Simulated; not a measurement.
# K4ZnP2, revPBE: a self-consistent calculation at fixed positions

Program: an electronic-structure code (development build), plane waves with its own PAW datasets. The cell is a known structure type with other elements put in, at an estimated volume. It was generated, and needn't be a real material.

## Input

Lengths are in Å, energies in eV and positions fractional. Keys for the starting density, mixing and convergence are left out.

```yaml
crystal:
  lattice:
    - [5.708867, 0.0, 0.0]
    - [2.854037, 4.944711, 0.0]
    - [2.854305, 1.648237, 8.886786]
  atoms:
    - { symbol: K, position: [0.7912, 0.7912, 0.6264] }
    - { symbol: K, position: [0.2088, 0.2088, 0.3736] }
    - { symbol: K, position: [0.61521, 0.61521, 0.15437] }
    - { symbol: K, position: [0.38479, 0.38479, 0.84563] }
    - { symbol: Zn, position: [0.0, 0.0, 0.0] }
    - { symbol: P, position: [0.91465, 0.91465, 0.25605] }
    - { symbol: P, position: [0.08535, 0.08535, 0.74395] }
kpoints:
  mp_grid: { grid: [4, 4, 2], shift: [0.5, 0.5, 0.5] }
magnetization:
  spin_polarized: false
scf:
  occupations: { method: fermi_dirac }
  lower_state_search: "off"
hamiltonian:
  pseudopotentials: { kind: paw }
  xc: revpbe
basis:
  ecutwfc: 420
```

## Result

- Free energy: -11005.3273 eV per cell, -1572.1896 eV per atom (its zero depends on the PAW datasets)
- Energy extrapolated to zero smearing: -11005.3271 eV per cell
- Valence electrons: 58
- k-points at the start of the run: 16
- Spin: not polarised

Electrons near each atom are the smooth valence density's integral over a sphere (radii in Å: K 1.40, Zn 1.40, P 1.39). The spheres may overlap, only waves up to 11 Å⁻¹ are summed, and the values aren't ionic charges.

| Atom | Electrons |
|---|---|
| K 1 | 7.83 |
| K 2 | 7.83 |
| K 3 | 7.83 |
| K 4 | 7.83 |
| Zn 5 | 11.36 |
| P 6 | 4.36 |
| P 7 | 4.36 |

Long-wave Fourier components of the smooth valence density, as its integral over the cell times exp(-iG·r), in electrons:

| h k l | d, Å | Re | Im |
|---|---|---|---|
| 0 0 1 | 8.887 | 8.84 | 0.00 |
| 0 1 0 | 4.862 | 9.91 | 0.00 |
| 1 0 0 | 4.862 | 9.91 | 0.00 |
| 1 1 1 | 4.861 | 9.91 | 0.00 |
| 0 1 1 | 4.636 | 3.46 | 0.00 |
| 1 0 1 | 4.636 | 3.46 | 0.00 |
| 1 1 0 | 4.636 | 3.46 | 0.00 |
| 0 0 2 | 4.443 | -2.13 | 0.00 |
| 0 1 -1 | 3.971 | 0.59 | 0.00 |
| 1 0 -1 | 3.971 | 0.59 | 0.00 |
| 1 1 2 | 3.971 | 0.59 | 0.00 |
| 0 1 2 | 3.626 | 26.2 | 0.00 |
| 1 0 2 | 3.626 | 26.2 | 0.00 |
| 1 1 -1 | 3.625 | 26.2 | 0.00 |

This state isn't known to be the ground state.
